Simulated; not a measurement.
# Tb3In3Rh3, PBE: a self-consistent calculation at fixed positions

Program: an electronic-structure code (development build), plane waves with its own PAW datasets. The cell is strained, with displaced atoms. It was generated, and needn't be a real material.

## Input

Lengths are in Å, energies in eV and positions fractional. Keys for the starting density, mixing and convergence are left out.

```yaml
crystal:
  lattice:
    - [3.847108, 6.60308, 0.046705]
    - [-3.676676, 6.50468, -0.076819]
    - [0.06447, -0.009074, 3.836494]
  atoms:
    - { symbol: Tb, position: [0.575312, 0.417925, 0.505314] }
    - { symbol: Tb, position: [0.422648, 0.988505, 0.498139] }
    - { symbol: Tb, position: [0.974293, 0.608007, 0.485376] }
    - { symbol: In, position: [0.241928, 0.740963, 0.927812] }
    - { symbol: In, position: [0.749123, 0.988811, 0.955418] }
    - { symbol: In, position: [0.022472, 0.270389, 0.98865] }
    - { symbol: Rh, position: [6.1e-05, 0.991208, 0.503633] }
    - { symbol: Rh, position: [0.355172, 0.353753, 0.998754] }
    - { symbol: Rh, position: [0.707149, 0.684268, 0.015981] }
kpoints:
  mp_grid: { grid: [3, 3, 5], shift: [0.5, 0.5, 0.0] }
magnetization:
  spin_polarized: false
scf:
  occupations: { method: fermi_dirac, width: 0.0757 }
  lower_state_search: "off"
hamiltonian:
  pseudopotentials: { kind: paw }
  xc: pbe
basis:
  ecutwfc: 420
```

## Result

- Free energy: -65822.3118 eV per cell, -7313.5902 eV per atom (its zero depends on the PAW datasets)
- Energy extrapolated to zero smearing: -65821.4685 eV per cell
- Valence electrons: 147
- k-points at the start of the run: 23
- Spin: not polarised

Electrons near each atom are the smooth valence density's integral over a sphere (radii in Å: Tb 1.40, In 1.40, Rh 1.40). The spheres may overlap, only waves up to 11 Å⁻¹ are summed, and the values aren't ionic charges.

| Atom | Electrons |
|---|---|
| Tb 1 | 16.96 |
| Tb 2 | 16.92 |
| Tb 3 | 17.11 |
| In 4 | 11.73 |
| In 5 | 11.80 |
| In 6 | 11.57 |
| Rh 7 | 16.36 |
| Rh 8 | 16.33 |
| Rh 9 | 16.48 |

Long-wave Fourier components of the smooth valence density, as the integral over the cell of the density times exp(-iG·r), in electrons:

| h k l | d, Å | Re | Im |
|---|---|---|---|
| 1 0 0 | 6.596 | 0.45 | 3.61 |
| 1 1 0 | 6.552 | -5.14 | 7.79 |
| 0 1 0 | 6.449 | -1.82 | 7.04 |
| 0 0 1 | 3.835 | -2.30 | 5.37 |
| 2 1 0 | 3.821 | 5.16 | -7.56 |
| 1 -1 0 | 3.759 | 15.4 | -11.4 |
| 1 2 0 | 3.735 | 6.83 | -15.7 |
| 1 0 1 | 3.354 | -1.04 | -0.59 |
| 0 1 -1 | 3.342 | -7.78 | -5.16 |
| 1 1 -1 | 3.317 | -7.63 | -1.98 |
| 1 1 1 | 3.302 | -12.5 | 9.96 |
| 2 0 0 | 3.298 | 16.5 | 6.27 |
| 1 0 -1 | 3.278 | -6.07 | -0.39 |
| 2 2 0 | 3.276 | 20.9 | 13.1 |

This state isn't known to be the ground state. Spin polarisation was switched off, and a magnetic state may lie much lower.
